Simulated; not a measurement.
# LuKTe2, r2SCAN: a self-consistent calculation at fixed positions

Program: an electronic-structure code (development build), plane waves with its own PAW datasets. The cell is a known structure type with other elements put in, then strained and with its atoms displaced. It was generated, and needn't be a real material.

## Input

Lengths are in Å, energies in eV and positions fractional. Keys for the starting density, mixing and convergence are left out.

```yaml
crystal:
  lattice:
    - [4.319903, 0.000936, 0.000794]
    - [-2.159141, 3.743055, -0.000836]
    - [-2.158215, 1.246437, 7.981045]
  atoms:
    - { symbol: Lu, position: [0.464295, 0.484939, 0.515962] }
    - { symbol: K, position: [0.004899, 0.993531, 0.995345] }
    - { symbol: Te, position: [0.221469, 0.744582, 0.701819] }
    - { symbol: Te, position: [0.761289, 0.212434, 0.289999] }
kpoints:
  mp_grid: { grid: [5, 5, 3], shift: [0.0, 0.0, 0.0] }
magnetization:
  spin_polarized: false
scf:
  occupations: { method: fermi_dirac }
  lower_state_search: "off"
hamiltonian:
  pseudopotentials: { kind: paw }
  xc: r2scan
basis:
  ecutwfc: 500
```

## Result

- Free energy: -30281.8680 eV per cell, -7570.4670 eV per atom (its zero depends on the PAW datasets)
- Energy extrapolated to zero smearing: -30281.8680 eV per cell
- Valence electrons: 66
- k-points at the start of the run: 38
- Spin: not polarised

Electrons near each atom are the smooth valence density's integral over a sphere (radii in Å: Lu 1.40, K 1.40, Te 1.40). The spheres may overlap, only waves up to 11 Å⁻¹ are summed, and the values aren't ionic charges.

| Atom | Electrons |
|---|---|
| Lu 1 | 22.82 |
| K 2 | 7.85 |
| Te 3 | 14.36 |
| Te 4 | 14.26 |

Long-wave Fourier components of the smooth valence density, as its integral over the cell times exp(-iG·r), in electrons:

| h k l | d, Å | Re | Im |
|---|---|---|---|
| 0 0 1 | 7.982 | -23.2 | 2.30 |
| 0 0 2 | 3.991 | 5.57 | -4.56 |
| 0 1 0 | 3.699 | -10.8 | -1.24 |
| 1 0 0 | 3.698 | -9.85 | -4.29 |
| 1 -1 -1 | 3.696 | -11.5 | -5.06 |
| 0 1 1 | 3.573 | 3.40 | -3.13 |
| 1 0 -1 | 3.572 | 2.07 | 5.04 |
| 1 -1 0 | 3.571 | 3.26 | 3.75 |
| 0 1 -1 | 3.174 | 41.0 | 5.49 |
| 1 0 1 | 3.174 | 41.0 | 3.64 |
| 1 -1 -2 | 3.172 | 40.6 | 2.56 |
| 0 1 2 | 2.949 | -3.94 | 3.80 |
| 1 -1 1 | 2.949 | -3.07 | -1.25 |
| 1 0 -2 | 2.949 | -2.78 | -7.45 |

This state isn't known to be the ground state.
